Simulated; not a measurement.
# Mo2Se4, r2SCAN: a self-consistent calculation at fixed positions

Program: an electronic-structure code (development build), plane waves with its own PAW datasets. The cell is a slab in vacuum. It was generated, and needn't be a real material.

## Input

Lengths are in Å, energies in eV and positions fractional. Keys for the starting density, mixing and convergence are left out.

```yaml
crystal:
  lattice:
    - [5.68536, 0.0, 0.0]
    - [1.78198, -12.967854, 0.0]
    - [0.0, 0.0, 18.03794185]
  atoms:
    - { symbol: Mo, position: [0.37293, 0.256831, 0.47122893] }
    - { symbol: Mo, position: [0.973391, 0.731795, 0.51365402] }
    - { symbol: Se, position: [0.668093, 0.64446, 0.50940572] }
    - { symbol: Se, position: [0.774755, 0.124787, 0.48837924] }
    - { symbol: Se, position: [0.569523, 0.890751, 0.50860411] }
    - { symbol: Se, position: [0.111318, 0.403011, 0.52877107] }
kpoints:
  mp_grid: { grid: [3, 2, 1], shift: [0.0, 0.5, 0.0] }
magnetization:
  spin_polarized: false
scf:
  occupations: { method: gaussian, width: 0.1021 }
  lower_state_search: "off"
hamiltonian:
  pseudopotentials: { kind: paw }
  xc: r2scan
efield:
  axis: 3
  dipole_correction: true
  amplitude: -0.024
basis:
  ecutwfc: 500
```

## Result

- Free energy: -31835.4854 eV per cell, -5305.9142 eV per atom (its zero depends on the PAW datasets)
- Energy extrapolated to zero smearing: -31835.4740 eV per cell
- Valence electrons: 92
- k-points at the start of the run: 3
- Spin: not polarised

Electrons near each atom are the smooth valence density's integral over a sphere (radii in Å: Mo 1.40, Se 1.40). The spheres may overlap, only waves up to 11 Å⁻¹ are summed, and the values aren't ionic charges.

| Atom | Electrons |
|---|---|
| Mo 1 | 12.08 |
| Mo 2 | 12.33 |
| Se 3 | 15.03 |
| Se 4 | 14.70 |
| Se 5 | 14.65 |
| Se 6 | 14.83 |

Long-wave Fourier components of the smooth valence density, as its integral over the cell times exp(-iG·r), in electrons:

| h k l | d, Å | Re | Im |
|---|---|---|---|
| 0 0 1 | 18.038 | -90.0 | 2.27 |
| 0 1 0 | 12.968 | -1.26 | 2.13 |
| 0 1 1 | 10.529 | -2.74 | -5.38 |
| 0 1 -1 | 10.529 | 4.85 | 0.65 |
| 0 0 2 | 9.019 | 84.2 | -4.35 |
| 0 1 2 | 7.404 | 6.70 | 8.77 |
| 0 1 -2 | 7.404 | -7.67 | -2.69 |
| 0 2 0 | 6.484 | -18.9 | -2.22 |
| 0 2 1 | 6.102 | 15.4 | 4.25 |
| 0 2 -1 | 6.102 | 21.5 | 0.50 |
| 0 0 3 | 6.013 | -75.7 | 6.09 |
| 1 0 0 | 5.632 | -3.42 | 17.5 |
| 0 1 3 | 5.455 | -10.2 | -11.9 |
| 0 1 -3 | 5.455 | 9.50 | 3.87 |

This state isn't known to be the ground state.
